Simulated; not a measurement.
# Na4HgP2, PBE: a self-consistent calculation at fixed positions

Program: an electronic-structure code (development build), plane waves with its own PAW datasets. The cell is a crystal's, with a point defect. It was generated, and needn't be a real material.

## Input

Lengths are in Å, energies in eV and positions fractional. Keys for the starting density, mixing and convergence are left out.

```yaml
crystal:
  lattice:
    - [4.972726, -0.031876, 0.016734]
    - [-2.513968, 4.21028, -0.047069]
    - [0.046748, -2.871917, 8.556409]
  atoms:
    - { symbol: Na, position: [0.176095, 0.400419, 0.603664] }
    - { symbol: Na, position: [0.773773, 0.582698, 0.380971] }
    - { symbol: Hg, position: [0.018726, 0.016423, 0.997255] }
    - { symbol: P, position: [0.095765, 0.191167, 0.294104] }
    - { symbol: Na, position: [0.901833, 0.811386, 0.71597] }
    - { symbol: Na, position: [0.416023, 0.804233, 0.212994] }
    - { symbol: P, position: [0.602131, 0.211666, 0.798318] }
kpoints:
  mp_grid: { grid: [4, 5, 2], shift: [0.5, 0.0, 0.5] }
magnetization:
  spin_polarized: false
scf:
  occupations: { method: fermi_dirac }
  lower_state_search: "off"
hamiltonian:
  pseudopotentials: { kind: paw }
  xc: pbe
basis:
  ecutwfc: 420
```

## Result

- Free energy: -21270.3578 eV per cell, -3038.6225 eV per atom (its zero depends on the PAW datasets)
- Energy extrapolated to zero smearing: -21270.3513 eV per cell
- Valence electrons: 66
- k-points at the start of the run: 20
- Spin: not polarised

Electrons near each atom are the smooth valence density's integral over a sphere (radii in Å: Na 1.40, Hg 1.40, P 1.39). The spheres may overlap, only waves up to 11 Å⁻¹ are summed, and the values aren't ionic charges.

| Atom | Electrons |
|---|---|
| Na 1 | 8.30 |
| Na 2 | 8.31 |
| Hg 3 | 18.53 |
| P 4 | 4.41 |
| Na 5 | 8.54 |
| Na 6 | 8.28 |
| P 7 | 4.10 |

Long-wave Fourier components of the smooth valence density, as its integral over the cell times exp(-iG·r), in electrons:

| h k l | d, Å | Re | Im |
|---|---|---|---|
| 0 0 1 | 8.529 | 6.05 | -0.33 |
| 0 0 2 | 4.265 | -0.80 | -1.97 |
| 1 -1 0 | 4.232 | 20.2 | 0.81 |
| 1 0 0 | 4.193 | 19.5 | -0.50 |
| 0 1 -1 | 4.150 | 19.3 | -1.70 |
| 1 -1 1 | 4.096 | 11.4 | 5.98 |
| 1 0 -1 | 4.040 | 9.73 | -11.5 |
| 0 1 0 | 3.964 | 9.67 | 5.90 |
| 1 -1 -1 | 3.545 | 5.47 | -6.41 |
| 0 1 -2 | 3.537 | 5.50 | -8.85 |
| 1 0 1 | 3.536 | 5.43 | 6.61 |
| 1 -1 2 | 3.317 | 26.7 | 2.56 |
| 1 0 -2 | 3.277 | 26.8 | -2.17 |
| 0 1 1 | 3.215 | 26.6 | 0.47 |

This state isn't known to be the ground state.
